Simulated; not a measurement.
# Pb, PBE: a self-consistent calculation at fixed positions

Program: an electronic-structure code (development build), plane waves with its own PAW datasets. The cell is a known structure type with other elements put in, at an estimated volume. It was generated, and needn't be a real material.

## Input

Lengths are in Å, energies in eV and positions fractional. Keys for the starting density, mixing and convergence are left out.

```yaml
crystal:
  lattice:
    - [3.257121, 0.0, 0.0]
    - [1.086177, 3.07068, 0.0]
    - [1.086177, 0.767922, 2.973107]
  atoms:
    - { symbol: Pb, position: [0.0, 0.0, 0.0] }
kpoints:
  mp_grid: { grid: [6, 6, 6], shift: [0.0, 0.0, 0.0] }
magnetization:
  spin_polarized: false
scf:
  occupations: { method: gaussian, width: 0.2555 }
  lower_state_search: "off"
hamiltonian:
  pseudopotentials: { kind: paw }
  xc: pbe
basis:
  ecutwfc: 420
```

## Result

- Free energy: -11906.3022 eV per cell, -11906.3022 eV per atom (its zero depends on the PAW datasets)
- Energy extrapolated to zero smearing: -11906.2920 eV per cell
- Valence electrons: 14
- k-points at the start of the run: 32
- Spin: not polarised

Electrons near each atom are the smooth valence density's integral over a sphere (radii in Å: Pb 1.40). The spheres may overlap, only waves up to 11 Å⁻¹ are summed, and the values aren't ionic charges.

| Atom | Electrons |
|---|---|
| Pb 1 | 12.01 |

Long-wave Fourier components of the smooth valence density, as its integral over the cell times exp(-iG·r), in electrons:

| h k l | d, Å | Re | Im |
|---|---|---|---|
| 0 1 0 | 2.973 | 7.38 | 0.00 |
| 1 0 0 | 2.973 | 7.38 | 0.00 |
| 0 0 1 | 2.973 | 7.38 | 0.00 |
| 1 1 1 | 2.428 | 5.75 | 0.00 |
| 0 1 1 | 2.428 | 5.76 | 0.00 |
| 1 1 0 | 2.428 | 5.76 | 0.00 |
| 1 0 1 | 2.428 | 5.76 | 0.00 |
| 0 1 -1 | 1.880 | 3.81 | 0.00 |
| 1 -1 0 | 1.880 | 3.81 | 0.00 |
| 1 0 -1 | 1.880 | 3.81 | 0.00 |
| 1 2 1 | 1.589 | 2.63 | 0.00 |
| 1 1 2 | 1.589 | 2.63 | 0.00 |
| 2 1 1 | 1.589 | 2.63 | 0.00 |
| 1 -1 1 | 1.589 | 2.61 | 0.00 |

This state isn't known to be the ground state.
